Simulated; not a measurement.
# NaO3Ir2, a composed functional: a self-consistent calculation at fixed positions

Program: an electronic-structure code (development build), plane waves with its own PAW datasets. The cell is a known structure type with other elements put in, at an estimated volume. It was generated, and needn't be a real material.

## Input

Lengths are in Å, energies in eV and positions fractional. Keys for the starting density, mixing and convergence are left out.

```yaml
crystal:
  lattice:
    - [3.141923, 0.0, 0.0]
    - [-1.570961, 2.720986, 0.0]
    - [0.0, 0.0, 8.020307]
  atoms:
    - { symbol: Na, position: [0.0, 0.0, 0.5] }
    - { symbol: O, position: [0.33333, 0.66667, 0.665] }
    - { symbol: O, position: [0.66667, 0.33333, 0.335] }
    - { symbol: O, position: [0.0, 0.0, 0.0] }
    - { symbol: Ir, position: [0.33333, 0.66667, 0.1647] }
    - { symbol: Ir, position: [0.66667, 0.33333, 0.8353] }
kpoints:
  mp_grid: { grid: [4, 4, 2], shift: [0, 0, 0] }
magnetization:
  spin_polarized: false
scf:
  occupations: { method: cold, width: 0.2425 }
hamiltonian:
  pseudopotentials: { kind: paw }
  xc: { preset: r2scan0, exx: 0.1 }
basis:
  ecutwfc: 500
```

## Result

The hybrid ran on the mesh above. Its free energy and density were then corrected to a 7×7×3 mesh, by adding the change that an r2SCAN run showed between the two meshes.

- Free energy: -27080.9496 eV per cell, -4513.4916 eV per atom (its zero depends on the PAW datasets)
- Valence electrons: 61
- k-points at the start of the run: 8
- Spin: not polarised

Electrons near each atom are the smooth valence density's integral over a sphere (radii in Å: Na 1.40, O 0.95, Ir 1.40). The spheres may overlap, only waves up to 11 Å⁻¹ are summed, and the values aren't ionic charges.

| Atom | Electrons |
|---|---|
| Na 1 | 8.70 |
| O 2 | 5.59 |
| O 3 | 5.59 |
| O 4 | 5.68 |
| Ir 5 | 15.70 |
| Ir 6 | 15.70 |

Long-wave Fourier components of the smooth valence density, as its integral over the cell times exp(-iG·r), in electrons:

| h k l | d, Å | Re | Im |
|---|---|---|---|
| 0 0 1 | 8.020 | 7.24 | 0.00 |
| 0 0 2 | 4.010 | -4.29 | 0.00 |
| 1 0 0 | 2.721 | -2.61 | 0.00 |
| 1 -1 0 | 2.721 | -2.61 | 0.00 |
| 0 1 0 | 2.721 | -2.61 | 0.00 |
| 0 0 3 | 2.673 | -11.8 | 0.00 |
| 1 0 1 | 2.577 | -11.2 | 0.00 |
| 1 0 -1 | 2.577 | 2.00 | 0.00 |
| 1 -1 1 | 2.577 | 2.00 | 0.00 |
| 1 -1 -1 | 2.577 | -11.2 | 0.00 |
| 0 1 1 | 2.577 | 2.00 | 0.00 |
| 0 1 -1 | 2.577 | -11.2 | 0.00 |
| 1 0 2 | 2.252 | -1.76 | 0.00 |
| 1 0 -2 | 2.252 | 30.1 | 0.00 |

This state isn't known to be the ground state.
